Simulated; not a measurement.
# Cl12Na4, PBEsol: a self-consistent calculation at fixed positions

Program: an electronic-structure code (development build), plane waves with its own PAW datasets. The cell is a known structure type with other elements put in, at an estimated volume. It was generated, and needn't be a real material.

## Input

Lengths are in Å, energies in eV and positions fractional. Keys for the starting density, mixing and convergence are left out.

```yaml
crystal:
  lattice:
    - [7.327596, 0.0, 0.0]
    - [0.0, 8.751079, 0.0]
    - [0.0, 0.0, 5.999648]
  atoms:
    - { symbol: Cl, position: [0.0564, 0.7483, 0.3489] }
    - { symbol: Cl, position: [0.5564, 0.7483, 0.1511] }
    - { symbol: Cl, position: [0.4436, 0.2483, 0.8489] }
    - { symbol: Cl, position: [0.9436, 0.2483, 0.6511] }
    - { symbol: Cl, position: [0.1747, 0.9351, 0.8546] }
    - { symbol: Cl, position: [0.6747, 0.9351, 0.6454] }
    - { symbol: Cl, position: [0.3253, 0.4351, 0.3546] }
    - { symbol: Cl, position: [0.8253, 0.4351, 0.1454] }
    - { symbol: Na, position: [0.9534, 0.75, 0.9772] }
    - { symbol: Na, position: [0.4534, 0.75, 0.5228] }
    - { symbol: Na, position: [0.5466, 0.25, 0.4772] }
    - { symbol: Na, position: [0.0466, 0.25, 0.0228] }
    - { symbol: Cl, position: [0.1766, 0.5652, 0.8545] }
    - { symbol: Cl, position: [0.6766, 0.5652, 0.6455] }
    - { symbol: Cl, position: [0.3234, 0.0652, 0.3545] }
    - { symbol: Cl, position: [0.8234, 0.0652, 0.1455] }
kpoints:
  mp_grid: { grid: [3, 2, 3], shift: [0.0, 0.5, 0.5] }
magnetization:
  spin_polarized: false
scf:
  occupations: { method: methfessel_paxton, width: 0.013 }
  lower_state_search: "off"
hamiltonian:
  pseudopotentials: { kind: paw }
  xc: pbesol
basis:
  ecutwfc: 420
```

## Result

- Free energy: -18636.4833 eV per cell, -1164.7802 eV per atom (its zero depends on the PAW datasets)
- Energy extrapolated to zero smearing: -18636.4829 eV per cell
- Valence electrons: 120
- k-points at the start of the run: 4
- Spin: not polarised

Electrons near each atom are the smooth valence density's integral over a sphere (radii in Å: Cl 1.28, Na 1.40). The spheres may overlap, only waves up to 11 Å⁻¹ are summed, and the values aren't ionic charges.

| Atom | Electrons |
|---|---|
| Cl 1 | 5.98 |
| Cl 2 | 5.98 |
| Cl 3 | 5.98 |
| Cl 4 | 5.98 |
| Cl 5 | 5.97 |
| Cl 6 | 5.97 |
| Cl 7 | 5.97 |
| Cl 8 | 5.97 |
| Na 9 | 8.56 |
| Na 10 | 8.56 |
| Na 11 | 8.56 |
| Na 12 | 8.56 |
| Cl 13 | 5.97 |
| Cl 14 | 5.97 |
| Cl 15 | 5.97 |
| Cl 16 | 5.97 |

Long-wave Fourier components of the smooth valence density, as its integral over the cell times exp(-iG·r), in electrons:

| h k l | d, Å | Re | Im |
|---|---|---|---|
| 0 1 1 | 4.948 | -0.32 | 0.19 |
| 0 1 -1 | 4.948 | 0.32 | -0.19 |
| 1 0 1 | 4.642 | 29.0 | 0.00 |
| 1 0 -1 | 4.642 | 29.0 | 0.00 |
| 0 2 0 | 4.375 | -22.7 | -0.48 |
| 1 1 1 | 4.101 | -3.85 | 0.00 |
| 1 1 -1 | 4.101 | -3.85 | 0.00 |
| 1 -1 1 | 4.101 | 3.85 | 0.00 |
| 1 -1 -1 | 4.101 | 3.85 | 0.00 |
| 2 0 0 | 3.664 | 16.6 | 0.00 |
| 2 1 0 | 3.380 | 5.47 | -0.10 |
| 2 -1 0 | 3.380 | -5.47 | -0.10 |
| 1 2 1 | 3.184 | -12.1 | 0.24 |
| 1 2 -1 | 3.184 | -12.1 | 0.24 |

This state isn't known to be the ground state.
